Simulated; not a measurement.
# O6F2Be4B2, r2SCAN: a self-consistent calculation at fixed positions

Program: an electronic-structure code (development build), plane waves with its own PAW datasets. The cell is a slab in vacuum. It was generated, and needn't be a real material.

## Input

Lengths are in Å, energies in eV and positions fractional. Keys for the starting density, mixing and convergence are left out.

```yaml
crystal:
  lattice:
    - [8.383825, 0.0, 0.0]
    - [1.112217, -4.296731, 0.0]
    - [0.0, 0.0, 19.99072032]
  atoms:
    - { symbol: O, position: [0.318077, 0.375292, 0.57301713] }
    - { symbol: O, position: [0.806417, 0.430394, 0.55580352] }
    - { symbol: F, position: [0.023023, 0.176872, 0.47425717] }
    - { symbol: F, position: [0.55112, 0.932952, 0.56191266] }
    - { symbol: Be, position: [0.194101, 0.102712, 0.4595036] }
    - { symbol: Be, position: [0.369021, 0.999734, 0.57480272] }
    - { symbol: Be, position: [0.841618, 0.277443, 0.48468248] }
    - { symbol: Be, position: [0.732105, 0.803157, 0.5507578] }
    - { symbol: B, position: [0.280282, 0.54377, 0.51100875] }
    - { symbol: B, position: [0.752965, 0.768795, 0.42908889] }
    - { symbol: O, position: [0.773866, 0.930093, 0.4793573] }
    - { symbol: O, position: [0.755786, 0.456033, 0.42519729] }
    - { symbol: O, position: [0.267567, 0.372571, 0.45603185] }
    - { symbol: O, position: [0.296251, 0.813913, 0.51857363] }
kpoints:
  mp_grid: { grid: [3, 4, 1], shift: [0.0, 0.5, 0.0] }
magnetization:
  spin_polarized: false
scf:
  occupations: { method: cold, width: 0.0195 }
  lower_state_search: "off"
hamiltonian:
  pseudopotentials: { kind: paw }
  xc: r2scan
efield:
  axis: 3
  dipole_correction: true
basis:
  ecutwfc: 500
```

## Result

- Free energy: -5726.3841 eV per cell, -409.0274 eV per atom (its zero depends on the PAW datasets)
- Energy extrapolated to zero smearing: -5726.3841 eV per cell
- Valence electrons: 64
- k-points at the start of the run: 6
- Spin: not polarised

Electrons near each atom are the smooth valence density's integral over a sphere (radii in Å: O 0.95, F 0.96, Be 1.31, B 1.15). The spheres may overlap, only waves up to 11 Å⁻¹ are summed, and the values aren't ionic charges.

| Atom | Electrons |
|---|---|
| O 1 | 5.88 |
| O 2 | 5.75 |
| F 3 | 6.91 |
| F 4 | 6.88 |
| Be 5 | 4.90 |
| Be 6 | 4.25 |
| Be 7 | 5.49 |
| Be 8 | 4.27 |
| B 9 | 5.78 |
| B 10 | 4.55 |
| O 11 | 6.03 |
| O 12 | 5.88 |
| O 13 | 6.00 |
| O 14 | 6.11 |

Long-wave Fourier components of the smooth valence density, as the integral over the cell of the density times exp(-iG·r), in electrons:

| h k l | d, Å | Re | Im |
|---|---|---|---|
| 0 0 1 | 19.991 | -60.1 | 1.67 |
| 0 0 2 | 9.995 | 49.4 | -2.86 |
| 1 0 0 | 8.116 | -1.63 | 1.73 |
| 1 0 1 | 7.520 | 3.92 | -5.99 |
| 1 0 -1 | 7.520 | -1.89 | 3.58 |
| 0 0 3 | 6.664 | -34.5 | 3.19 |
| 1 0 2 | 6.301 | -4.18 | 8.52 |
| 1 0 -2 | 6.301 | 5.46 | -8.92 |
| 1 0 3 | 5.150 | 2.26 | -9.12 |
| 1 0 -3 | 5.150 | -8.02 | 13.2 |
| 0 0 4 | 4.998 | 18.5 | -2.52 |
| 0 1 0 | 4.297 | -2.84 | -6.22 |
| 1 1 0 | 4.265 | -7.20 | -6.41 |
| 1 0 4 | 4.256 | 1.20 | 8.09 |

This state isn't known to be the ground state.
